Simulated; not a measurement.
# Sn2Ni4, r2SCAN: a self-consistent calculation at fixed positions

Program: an electronic-structure code (development build), plane waves with its own PAW datasets. The cell is a known structure type with other elements put in, then strained and with its atoms displaced. It was generated, and needn't be a real material.

## Input

Lengths are in Å, energies in eV and positions fractional. Keys for the starting density, mixing and convergence are left out.

```yaml
crystal:
  lattice:
    - [1.975212, 3.557889, 0.102477]
    - [-1.992232, 3.567716, 0.005801]
    - [0.122207, 0.079023, 5.155845]
  atoms:
    - { symbol: Sn, position: [0.34473, 0.330459, 0.250945] }
    - { symbol: Sn, position: [0.683922, 0.663441, 0.760513] }
    - { symbol: Ni, position: [0.344412, 0.327892, 0.760914] }
    - { symbol: Ni, position: [0.670147, 0.659006, 0.252391] }
    - { symbol: Ni, position: [0.003437, 0.998361, 0.997431] }
    - { symbol: Ni, position: [0.003383, 0.997893, 0.498849] }
kpoints:
  mp_grid: { grid: [5, 5, 4], shift: [0.0, 0.0, 0.5] }
magnetization:
  spin_polarized: false
scf:
  occupations: { method: fermi_dirac }
  lower_state_search: "off"
hamiltonian:
  pseudopotentials: { kind: paw }
  xc: r2scan
basis:
  ecutwfc: 500
```

## Result

- Free energy: -35458.2176 eV per cell, -5909.7029 eV per atom (its zero depends on the PAW datasets)
- Energy extrapolated to zero smearing: -35458.1689 eV per cell
- Valence electrons: 100
- k-points at the start of the run: 50
- Spin: not polarised

Electrons near each atom are the smooth valence density's integral over a sphere (radii in Å: Sn 1.40, Ni 1.38). The spheres may overlap, only waves up to 11 Å⁻¹ are summed, and the values aren't ionic charges.

| Atom | Electrons |
|---|---|
| Sn 1 | 12.86 |
| Sn 2 | 12.88 |
| Ni 3 | 18.38 |
| Ni 4 | 18.36 |
| Ni 5 | 18.04 |
| Ni 6 | 17.94 |

Long-wave Fourier components of the smooth valence density, as its integral over the cell times exp(-iG·r), in electrons:

| h k l | d, Å | Re | Im |
|---|---|---|---|
| 0 0 1 | 5.149 | 1.55 | 0.08 |
| 1 1 0 | 3.562 | 5.91 | 0.46 |
| 0 1 0 | 3.473 | 5.22 | -0.44 |
| 1 0 0 | 3.455 | 5.15 | 0.87 |
| 1 1 1 | 2.972 | -10.8 | -0.26 |
| 1 0 1 | 2.948 | 8.55 | -0.08 |
| 0 1 -1 | 2.916 | -10.1 | -1.38 |
| 1 1 -1 | 2.888 | 9.56 | 1.20 |
| 0 1 1 | 2.843 | 8.94 | 0.30 |
| 1 0 -1 | 2.796 | -9.78 | -0.75 |
| 0 0 2 | 2.575 | -14.0 | 3.72 |
| 1 0 2 | 2.123 | 39.2 | -2.34 |
| 1 1 2 | 2.118 | 37.6 | -1.42 |
| 0 1 -2 | 2.096 | 37.9 | 1.55 |

This state isn't known to be the ground state.
